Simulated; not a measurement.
# Au3Cd3Lu3, LDA: a self-consistent calculation at fixed positions

Program: an electronic-structure code (development build), plane waves with its own PAW datasets. The cell is a known structure type with other elements put in, then strained and with its atoms displaced. It was generated, and needn't be a real material.

## Input

Lengths are in Å, energies in eV and positions fractional. Keys for the starting density, mixing and convergence are left out.

```yaml
crystal:
  lattice:
    - [7.318827, -0.034971, 0.013083]
    - [-3.689699, 6.599843, -0.080052]
    - [0.006852, -0.044453, 3.987726]
  atoms:
    - { symbol: Au, position: [0.007549, 0.009506, 0.018739] }
    - { symbol: Cd, position: [0.749199, 0.998683, 0.506673] }
    - { symbol: Cd, position: [0.243402, 0.243736, 0.498735] }
    - { symbol: Cd, position: [0.020317, 0.764468, 0.490519] }
    - { symbol: Au, position: [0.330302, 0.667366, 0.496114] }
    - { symbol: Au, position: [0.663306, 0.328998, 0.504397] }
    - { symbol: Lu, position: [0.406267, 0.994141, 0.999809] }
    - { symbol: Lu, position: [0.58225, 0.59251, 0.981854] }
    - { symbol: Lu, position: [0.001665, 0.413432, 0.978232] }
kpoints:
  mp_grid: { grid: [3, 3, 5], shift: [0.5, 0.5, 0.0] }
magnetization:
  spin_polarized: false
scf:
  occupations: { method: fermi_dirac, width: 0.0579 }
  lower_state_search: "off"
hamiltonian:
  pseudopotentials: { kind: paw }
  xc: lda
basis:
  ecutwfc: 420
```

## Result

- Free energy: -106432.9726 eV per cell, -11825.8858 eV per atom (its zero depends on the PAW datasets)
- Energy extrapolated to zero smearing: -106432.9398 eV per cell
- Valence electrons: 192
- k-points at the start of the run: 23
- Spin: not polarised

Electrons near each atom are the smooth valence density's integral over a sphere (radii in Å: Au 1.40, Cd 1.40, Lu 1.40). The spheres may overlap, only waves up to 11 Å⁻¹ are summed, and the values aren't ionic charges.

| Atom | Electrons |
|---|---|
| Au 1 | 18.07 |
| Cd 2 | 18.94 |
| Cd 3 | 18.98 |
| Cd 4 | 18.94 |
| Au 5 | 18.00 |
| Au 6 | 17.94 |
| Lu 7 | 22.82 |
| Lu 8 | 22.79 |
| Lu 9 | 22.81 |

Long-wave Fourier components of the smooth valence density, as its integral over the cell times exp(-iG·r), in electrons:

| h k l | d, Å | Re | Im |
|---|---|---|---|
| 0 1 0 | 6.581 | 5.33 | 0.42 |
| 1 -1 0 | 6.422 | 1.20 | 1.60 |
| 1 0 0 | 6.371 | 2.76 | -5.06 |
| 0 0 1 | 3.987 | -2.79 | 2.93 |
| 1 -2 0 | 3.779 | 3.64 | -7.39 |
| 1 1 0 | 3.748 | 5.86 | -9.64 |
| 2 -1 0 | 3.659 | -1.34 | 5.91 |
| 0 1 -1 | 3.444 | -4.79 | 5.53 |
| 1 -1 1 | 3.408 | -3.13 | -0.35 |
| 1 0 -1 | 3.392 | 0.43 | 1.86 |
| 0 1 1 | 3.377 | -2.05 | -4.26 |
| 1 0 1 | 3.368 | -4.55 | -1.66 |
| 1 -1 -1 | 3.366 | 1.45 | 3.01 |
| 0 2 0 | 3.291 | 18.7 | 0.65 |

This state isn't known to be the ground state.
